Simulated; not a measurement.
# Ag2P2O7Li2, a composed functional: a self-consistent calculation at fixed positions

Program: an electronic-structure code (development build), plane waves with its own PAW datasets. The cell is a crystal's, with a point defect. It was generated, and needn't be a real material.

## Input

Lengths are in Å, energies in eV and positions fractional. Keys for the starting density, mixing and convergence are left out.

```yaml
crystal:
  lattice:
    - [4.399584, 0.058811, -0.045932]
    - [0.058811, 4.447273, -0.004719]
    - [-0.080488, -0.00827, 7.880474]
  atoms:
    - { symbol: Ag, position: [0.497939, 0.997555, 0.164235] }
    - { symbol: Ag, position: [0.997266, 0.506074, 0.83878] }
    - { symbol: P, position: [0.006985, 0.501618, 0.262079] }
    - { symbol: P, position: [0.50226, 0.004695, 0.741125] }
    - { symbol: O, position: [0.183064, 0.319751, 0.136958] }
    - { symbol: O, position: [0.314752, 0.824383, 0.862962] }
    - { symbol: O, position: [0.818454, 0.696349, 0.138913] }
    - { symbol: O, position: [0.685463, 0.189274, 0.859387] }
    - { symbol: O, position: [0.199062, 0.69896, 0.370555] }
    - { symbol: O, position: [0.695752, 0.804699, 0.631993] }
    - { symbol: O, position: [0.315169, 0.191932, 0.630697] }
    - { symbol: Li, position: [0.51124, 0.499792, 0.499454] }
    - { symbol: Li, position: [0.000441, 0.00639, 0.501985] }
kpoints:
  mp_grid: { grid: [4, 4, 3], shift: [0.5, 0.5, 0.0] }
magnetization:
  spin_polarized: false
scf:
  occupations: { method: fermi_dirac }
  lower_state_search: "off"
hamiltonian:
  pseudopotentials: { kind: paw }
  xc: { exchange: r2scan, correlation: pbe }
basis:
  ecutwfc: 500
```

## Result

- Free energy: -21118.2625 eV per cell, -1624.4817 eV per atom (its zero depends on the PAW datasets)
- Energy extrapolated to zero smearing: -21118.2092 eV per cell
- Valence electrons: 96
- k-points at the start of the run: 24
- Spin: not polarised

Electrons near each atom are the smooth valence density's integral over a sphere (radii in Å: Ag 1.40, P 1.39, O 0.95, Li 1.40). The spheres may overlap, only waves up to 11 Å⁻¹ are summed, and the values aren't ionic charges.

| Atom | Electrons |
|---|---|
| Ag 1 | 18.24 |
| Ag 2 | 18.06 |
| P 3 | 8.99 |
| P 4 | 11.06 |
| O 5 | 5.98 |
| O 6 | 5.96 |
| O 7 | 5.96 |
| O 8 | 6.02 |
| O 9 | 5.98 |
| O 10 | 6.01 |
| O 11 | 6.09 |
| Li 12 | 3.55 |
| Li 13 | 3.50 |

Long-wave Fourier components of the smooth valence density, as its integral over the cell times exp(-iG·r), in electrons:

| h k l | d, Å | Re | Im |
|---|---|---|---|
| 0 0 1 | 7.879 | 15.7 | 4.24 |
| 0 1 0 | 4.446 | 2.40 | 5.79 |
| 1 0 0 | 4.398 | -2.05 | -4.79 |
| 0 0 2 | 3.940 | -18.6 | -4.76 |
| 0 1 -1 | 3.875 | -4.87 | 7.27 |
| 1 0 -1 | 3.874 | 5.86 | -6.77 |
| 0 1 1 | 3.869 | 2.38 | -12.9 |
| 1 0 1 | 3.807 | -2.38 | 12.9 |
| 1 1 0 | 3.169 | -34.3 | 3.04 |
| 1 -1 0 | 3.086 | -25.7 | -1.13 |
| 1 0 -2 | 2.965 | -3.40 | -20.3 |
| 1 1 -1 | 2.957 | -16.2 | -3.98 |
| 0 1 -2 | 2.951 | 3.52 | 19.8 |
| 0 1 2 | 2.946 | -4.84 | -20.6 |

This state isn't known to be the ground state.
